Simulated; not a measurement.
# CsCd4As3, PBE: a self-consistent calculation at fixed positions

Program: an electronic-structure code (development build), plane waves with its own PAW datasets. The cell matches entry 4326065 of the Crystallography Open Database, at 0.972 times its volume per atom.

## Input

Lengths are in Å, energies in eV and positions fractional. Keys for the starting density, mixing and convergence are left out.

```yaml
crystal:
  lattice:
    - [4.456978, 0.0, 0.0]
    - [0.0, 4.456978, 0.0]
    - [0.0, 0.0, 10.686246]
  atoms:
    - { symbol: Cs, position: [0.0, 0.0, 0.5] }
    - { symbol: Cd, position: [0.0, 0.5, 0.16323] }
    - { symbol: Cd, position: [0.5, 0.0, 0.16323] }
    - { symbol: Cd, position: [0.0, 0.5, 0.83677] }
    - { symbol: Cd, position: [0.5, 0.0, 0.83677] }
    - { symbol: As, position: [0.5, 0.5, 0.3015] }
    - { symbol: As, position: [0.5, 0.5, 0.6985] }
    - { symbol: As, position: [0.0, 0.0, 0.0] }
kpoints:
  mp_grid: { grid: [4, 4, 2], shift: [0.0, 0.0, 0.0] }
magnetization:
  spin_polarized: false
scf:
  occupations: { method: gaussian, width: 0.0248 }
  lower_state_search: "off"
hamiltonian:
  pseudopotentials: { kind: paw }
  xc: pbe
basis:
  ecutwfc: 420
```

## Result

- Free energy: -53258.7103 eV per cell, -6657.3388 eV per atom (its zero depends on the PAW datasets)
- Energy extrapolated to zero smearing: -53258.7103 eV per cell
- Valence electrons: 134
- k-points at the start of the run: 12
- Spin: not polarised

Electrons near each atom are the smooth valence density's integral over a sphere (radii in Å: Cs 1.40, Cd 1.40, As 1.40). The spheres may overlap, only waves up to 11 Å⁻¹ are summed, and the values aren't ionic charges.

| Atom | Electrons |
|---|---|
| Cs 1 | 6.69 |
| Cd 2 | 18.77 |
| Cd 3 | 18.77 |
| Cd 4 | 18.77 |
| Cd 5 | 18.77 |
| As 6 | 14.08 |
| As 7 | 14.08 |
| As 8 | 14.13 |

Long-wave Fourier components of the smooth valence density, as its integral over the cell times exp(-iG·r), in electrons:

| h k l | d, Å | Re | Im |
|---|---|---|---|
| 0 0 1 | 10.686 | 37.1 | 0.00 |
| 0 0 2 | 5.343 | -33.8 | 0.00 |
| 0 1 0 | 4.457 | -7.26 | 0.00 |
| 1 0 0 | 4.457 | -7.26 | 0.00 |
| 0 1 1 | 4.114 | 14.8 | 0.00 |
| 0 1 -1 | 4.114 | 14.8 | 0.00 |
| 1 0 1 | 4.114 | 14.8 | 0.00 |
| 1 0 -1 | 4.114 | 14.8 | 0.00 |
| 0 0 3 | 3.562 | -33.7 | 0.00 |
| 0 1 2 | 3.423 | 32.2 | 0.00 |
| 0 1 -2 | 3.423 | 32.2 | 0.00 |
| 1 0 2 | 3.423 | 32.2 | 0.00 |
| 1 0 -2 | 3.423 | 32.2 | 0.00 |
| 1 1 0 | 3.152 | -20.9 | 0.00 |

This state isn't known to be the ground state.
